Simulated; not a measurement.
# Sn4Tb4Pt4, r2SCAN +U: a self-consistent calculation at fixed positions

Program: an electronic-structure code (development build), plane waves with its own PAW datasets. The cell is a known structure type with other elements put in, at an estimated volume. It was generated, and needn't be a real material.

## Input

Lengths are in Å, energies in eV and positions fractional. Keys for the starting density, mixing and convergence are left out.

```yaml
crystal:
  lattice:
    - [7.305795, 0.0, 0.0]
    - [0.0, 7.847048, 0.0]
    - [0.0, 0.0, 4.530807]
  atoms:
    - { symbol: Sn, position: [0.82368, 0.91678, 0.7538] }
    - { symbol: Sn, position: [0.17632, 0.08322, 0.2538] }
    - { symbol: Sn, position: [0.67632, 0.41678, 0.2538] }
    - { symbol: Sn, position: [0.32368, 0.58322, 0.7538] }
    - { symbol: Tb, position: [0.4879, 0.1958, 0.75] }
    - { symbol: Tb, position: [0.5121, 0.8042, 0.25] }
    - { symbol: Tb, position: [0.0121, 0.6958, 0.25] }
    - { symbol: Tb, position: [0.9879, 0.3042, 0.75] }
    - { symbol: Pt, position: [0.70944, 0.59097, 0.7573] }
    - { symbol: Pt, position: [0.29056, 0.40903, 0.2573] }
    - { symbol: Pt, position: [0.79056, 0.09097, 0.2573] }
    - { symbol: Pt, position: [0.20944, 0.90903, 0.7573] }
kpoints:
  mp_grid: { grid: [3, 3, 4], shift: [0.5, 0.0, 0.5] }
magnetization:
  spin_polarized: false
scf:
  occupations: { method: fermi_dirac, width: 0.0285 }
hamiltonian:
  pseudopotentials: { kind: paw }
  xc: r2scan
  hubbard:
    projectors: all-electron-ortho-atomic
    sites: [{ species: Tb, l: f, u_eff: 4.87 }]
basis:
  ecutwfc: 500
```

## Result

- Free energy: -114117.7850 eV per cell, -9509.8154 eV per atom (its zero depends on the PAW datasets)
- Energy extrapolated to zero smearing: -114117.7722 eV per cell
- Valence electrons: 204
- k-points at the start of the run: 18 (the crystal's symmetry wasn't imposed)
- Spin: not polarised

Electrons near each atom are the smooth valence density's integral over a sphere (radii in Å: Sn 1.40, Tb 1.40, Pt 1.40). The spheres may overlap, only waves up to 11 Å⁻¹ are summed, and the values aren't ionic charges.

| Atom | Electrons |
|---|---|
| Sn 1 | 12.52 |
| Sn 2 | 12.52 |
| Sn 3 | 12.52 |
| Sn 4 | 12.52 |
| Tb 5 | 16.67 |
| Tb 6 | 16.67 |
| Tb 7 | 16.67 |
| Tb 8 | 16.67 |
| Pt 9 | 17.16 |
| Pt 10 | 17.16 |
| Pt 11 | 17.16 |
| Pt 12 | 17.16 |

Eigenvalues of the Hubbard occupation matrices (for one spin):

- Tb 5 4f: 0.01 0.01 0.03 1.00 1.00 1.00 1.00
- Tb 6 4f: 0.01 0.01 0.03 1.00 1.00 1.00 1.00
- Tb 7 4f: 0.01 0.01 0.03 1.00 1.00 1.00 1.00
- Tb 8 4f: 0.01 0.01 0.03 1.00 1.00 1.00 1.00

Long-wave Fourier components of the smooth valence density, as its integral over the cell times exp(-iG·r), in electrons:

| h k l | d, Å | Re | Im |
|---|---|---|---|
| 1 1 0 | 5.347 | 9.86 | 0.00 |
| 1 -1 0 | 5.347 | 9.86 | 0.00 |
| 0 1 1 | 3.924 | 2.80 | 1.82 |
| 0 1 -1 | 3.924 | -2.80 | 1.82 |
| 0 2 0 | 3.924 | -0.50 | 0.00 |
| 2 0 0 | 3.653 | -15.7 | 0.00 |
| 1 1 1 | 3.457 | 12.9 | -1.16 |
| 1 1 -1 | 3.457 | -12.9 | -1.16 |
| 1 -1 1 | 3.457 | 12.9 | -1.16 |
| 1 -1 -1 | 3.457 | -12.9 | -1.16 |
| 1 2 0 | 3.457 | 12.5 | 0.00 |
| 1 -2 0 | 3.457 | -12.5 | 0.00 |
| 2 1 0 | 3.312 | 5.43 | 0.00 |
| 2 -1 0 | 3.312 | -5.43 | 0.00 |

This state isn't known to be the ground state.
